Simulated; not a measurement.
# Fe2F6, PBE +U with spin-orbit coupling: a self-consistent calculation at fixed positions

Program: an electronic-structure code (development build), plane waves with its own PAW datasets. The cell matches entry 2100659 of the Crystallography Open Database, at 1.047 times its volume per atom.

## Input

Lengths are in Å, energies in eV and positions fractional. Keys for the starting density, mixing and convergence are left out.

```yaml
crystal:
  lattice:
    - [2.396346, -4.150591, 0.0]
    - [-2.396346, 1.383527, 4.538985]
    - [-2.396346, -4.150591, 0.0]
  atoms:
    - { symbol: Fe, position: [0.0, 0.0, 0.0], spin: 4, spin_axis: [-0.36818, -0.92379, -0.10514] }
    - { symbol: Fe, position: [0.0, 0.5, 0.5], spin: 4, spin_axis: [-0.36818, -0.92379, -0.10514] }
    - { symbol: F, position: [0.8483, 0.25, 0.9017] }
    - { symbol: F, position: [0.1517, 0.25, 0.25] }
    - { symbol: F, position: [0.5, 0.25, 0.5983] }
    - { symbol: F, position: [0.1517, 0.75, 0.0983] }
    - { symbol: F, position: [0.8483, 0.75, 0.75] }
    - { symbol: F, position: [0.5, 0.75, 0.4017] }
kpoints:
  mp_grid: { grid: [5, 4, 5], shift: [0.0, 0.0, 0.0] }
magnetization:
  noncollinear: true
  spin_orbit: true
scf:
  occupations: { method: fermi_dirac, width: 0.0423 }
hamiltonian:
  pseudopotentials: { kind: paw_fr }
  xc: pbe
  hubbard:
    projectors: all-electron-ortho-atomic
    sites: [{ species: Fe, l: d, u_eff: 3.94 }]
basis:
  ecutwfc: 420
```

## Result

- Free energy: -13809.4109 eV per cell, -1726.1764 eV per atom (its zero depends on the PAW datasets)
- Energy extrapolated to zero smearing: -13809.4109 eV per cell
- Valence electrons: 74
- k-points at the start of the run: 51
- Spin: spinor wavefunctions
- Total spin moment of the cell: about (-0.1, 0.1, 0.0) μB

Electrons near each atom are the smooth valence density's integral over a sphere (radii in Å: Fe 1.40, F 0.96). The spheres may overlap, only waves up to 11 Å⁻¹ are summed, and the values aren't ionic charges. The spin moments are the program's own, under a smooth weight round each atom that overlaps its neighbours', so an atom can show some of a neighbour's spin and they needn't add up to the total.

| Atom | Electrons | Spin moment (x, y, z), μB |
|---|---|---|
| Fe 1 | 15.98 | -2.66, -3.10, -0.31 |
| Fe 2 | 15.98 | 2.58, 3.17, 0.31 |
| F 3 | 6.75 | -0.01, 0.01, 0.00 |
| F 4 | 6.75 | -0.01, 0.01, 0.00 |
| F 5 | 6.75 | -0.01, 0.01, 0.00 |
| F 6 | 6.75 | -0.01, 0.01, 0.00 |
| F 7 | 6.75 | -0.01, 0.01, 0.00 |
| F 8 | 6.75 | -0.01, 0.01, 0.00 |

Eigenvalues of the Hubbard occupation matrices (spin and orbital together):

- Fe 1 3d: 0.09 0.09 0.09 0.22 0.22 0.99 0.99 0.99 0.99 0.99
- Fe 2 3d: 0.09 0.09 0.09 0.22 0.22 0.99 0.99 0.99 0.99 0.99

Long-wave Fourier components of the smooth valence density, as its integral over the cell times exp(-iG·r), in electrons:

| h k l | d, Å | Re | Im |
|---|---|---|---|
| 0 1 1 | 3.544 | 25.7 | 0.00 |
| 1 0 0 | 3.544 | 25.7 | 0.00 |
| 1 -1 1 | 3.544 | 25.7 | 0.00 |
| 1 1 1 | 2.632 | 18.9 | 0.00 |
| 0 1 -1 | 2.632 | 18.9 | 0.00 |
| 1 -2 0 | 2.632 | 18.9 | 0.00 |
| 1 -1 -1 | 2.396 | 5.27 | 0.00 |
| 1 0 2 | 2.396 | 5.27 | 0.00 |
| 2 -1 1 | 2.396 | 5.27 | 0.00 |
| 0 2 0 | 2.269 | -8.59 | 0.00 |
| 1 0 -1 | 2.119 | 21.9 | 0.00 |
| 1 -2 -1 | 2.119 | -21.9 | 0.00 |
| 1 1 2 | 2.119 | 21.9 | 0.00 |
| 2 0 1 | 2.119 | -21.9 | 0.00 |

This state isn't known to be the ground state.
